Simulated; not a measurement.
# SnBi2Cl6, PBE: a self-consistent calculation at fixed positions

Program: an electronic-structure code (development build), plane waves with its own PAW datasets. The cell is a known structure type with other elements put in, then strained and with its atoms displaced. It was generated, and needn't be a real material.

## Input

Lengths are in Å, energies in eV and positions fractional. Keys for the starting density, mixing and convergence are left out.

```yaml
crystal:
  lattice:
    - [0.023018, 5.033048, 5.19502]
    - [5.158762, 0.039831, 5.178207]
    - [5.180164, 5.037637, 0.018429]
  atoms:
    - { symbol: Sn, position: [0.010062, 0.981376, 0.002078] }
    - { symbol: Bi, position: [0.263872, 0.26419, 0.240315] }
    - { symbol: Bi, position: [0.750433, 0.723289, 0.751486] }
    - { symbol: Cl, position: [0.759308, 0.260701, 0.226985] }
    - { symbol: Cl, position: [0.243486, 0.749377, 0.256087] }
    - { symbol: Cl, position: [0.247418, 0.756355, 0.752353] }
    - { symbol: Cl, position: [0.749522, 0.236087, 0.768925] }
    - { symbol: Cl, position: [0.229973, 0.242156, 0.765869] }
    - { symbol: Cl, position: [0.752906, 0.750591, 0.245568] }
kpoints:
  mp_grid: { grid: [3, 3, 3], shift: [0.5, 0.0, 0.5] }
magnetization:
  spin_polarized: false
scf:
  occupations: { method: methfessel_paxton, width: 0.0172 }
  lower_state_search: "off"
hamiltonian:
  pseudopotentials: { kind: paw }
  xc: pbe
basis:
  ecutwfc: 420
```

## Result

- Free energy: -37297.1477 eV per cell, -4144.1275 eV per atom (its zero depends on the PAW datasets)
- Energy extrapolated to zero smearing: -37297.1476 eV per cell
- Valence electrons: 86
- k-points at the start of the run: 14
- Spin: not polarised

Electrons near each atom are the smooth valence density's integral over a sphere (radii in Å: Sn 1.40, Bi 1.40, Cl 1.28). The spheres may overlap, only waves up to 11 Å⁻¹ are summed, and the values aren't ionic charges.

| Atom | Electrons |
|---|---|
| Sn 1 | 12.21 |
| Bi 2 | 12.48 |
| Bi 3 | 12.48 |
| Cl 4 | 6.12 |
| Cl 5 | 6.16 |
| Cl 6 | 6.16 |
| Cl 7 | 6.16 |
| Cl 8 | 6.15 |
| Cl 9 | 6.13 |

Long-wave Fourier components of the smooth valence density, as its integral over the cell times exp(-iG·r), in electrons:

| h k l | d, Å | Re | Im |
|---|---|---|---|
| 1 1 1 | 5.938 | 15.9 | 0.54 |
| 0 0 1 | 5.910 | 14.6 | -0.15 |
| 1 0 0 | 5.902 | 12.1 | -0.61 |
| 0 1 0 | 5.876 | 9.07 | 1.22 |
| 1 1 0 | 5.177 | -0.52 | -0.20 |
| 0 1 1 | 5.158 | -0.76 | -0.97 |
| 1 0 1 | 5.015 | -0.85 | 0.89 |
| 1 2 1 | 3.655 | 18.3 | 2.85 |
| 1 0 -1 | 3.654 | 19.1 | -0.94 |
| 2 1 1 | 3.615 | 18.7 | -1.84 |
| 1 1 2 | 3.611 | 18.9 | 1.44 |
| 0 1 -1 | 3.590 | 18.6 | -1.14 |
| 1 -1 0 | 3.580 | 18.5 | -3.01 |
| 2 2 1 | 3.120 | 2.17 | 0.58 |

This state isn't known to be the ground state.
